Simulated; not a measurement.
# ZnTe, revPBE: a self-consistent calculation at fixed positions

Program: an electronic-structure code (development build), plane waves with its own PAW datasets. The cell is a known structure type with other elements put in, at an estimated volume. It was generated, and needn't be a real material.

## Input

Lengths are in Å, energies in eV and positions fractional. Keys for the starting density, mixing and convergence are left out.

```yaml
crystal:
  lattice:
    - [0.0, 2.865787, 2.865787]
    - [2.865787, 0.0, 2.865787]
    - [2.865787, 2.865787, 0.0]
  atoms:
    - { symbol: Zn, position: [0.0, 0.0, 0.0] }
    - { symbol: Te, position: [0.5, 0.5, 0.5] }
kpoints:
  mp_grid: { grid: [5, 5, 5], shift: [0.0, 0.0, 0.0] }
magnetization:
  spin_polarized: false
scf:
  occupations: { method: fermi_dirac }
  lower_state_search: "off"
hamiltonian:
  pseudopotentials: { kind: paw }
  xc: revpbe
basis:
  ecutwfc: 420
```

## Result

- Free energy: -10309.4701 eV per cell, -5154.7350 eV per atom (its zero depends on the PAW datasets)
- Energy extrapolated to zero smearing: -10309.4481 eV per cell
- Valence electrons: 28
- k-points at the start of the run: 10
- Spin: not polarised

Electrons near each atom are the smooth valence density's integral over a sphere (radii in Å: Zn 1.40, Te 1.40). The spheres may overlap, only waves up to 11 Å⁻¹ are summed, and the values aren't ionic charges.

| Atom | Electrons |
|---|---|
| Zn 1 | 11.08 |
| Te 2 | 14.07 |

Long-wave Fourier components of the smooth valence density, as the integral over the cell of the density times exp(-iG·r), in electrons:

| h k l | d, Å | Re | Im |
|---|---|---|---|
| 0 0 1 | 3.309 | -1.36 | 0.00 |
| 0 1 0 | 3.309 | -1.36 | 0.00 |
| 1 0 0 | 3.309 | -1.36 | 0.00 |
| 1 1 1 | 3.309 | -1.36 | 0.00 |
| 0 1 1 | 2.866 | 17.2 | 0.00 |
| 1 0 1 | 2.866 | 17.2 | 0.00 |
| 1 1 0 | 2.866 | 17.2 | 0.00 |
| 0 1 -1 | 2.026 | 12.5 | 0.00 |
| 1 0 -1 | 2.026 | 12.5 | 0.00 |
| 1 1 2 | 2.026 | 12.5 | 0.00 |
| 1 2 1 | 2.026 | 12.5 | 0.00 |
| 1 -1 0 | 2.026 | 12.5 | 0.00 |
| 2 1 1 | 2.026 | 12.5 | 0.00 |
| 0 1 2 | 1.728 | 0.80 | 0.00 |

This state isn't known to be the ground state.
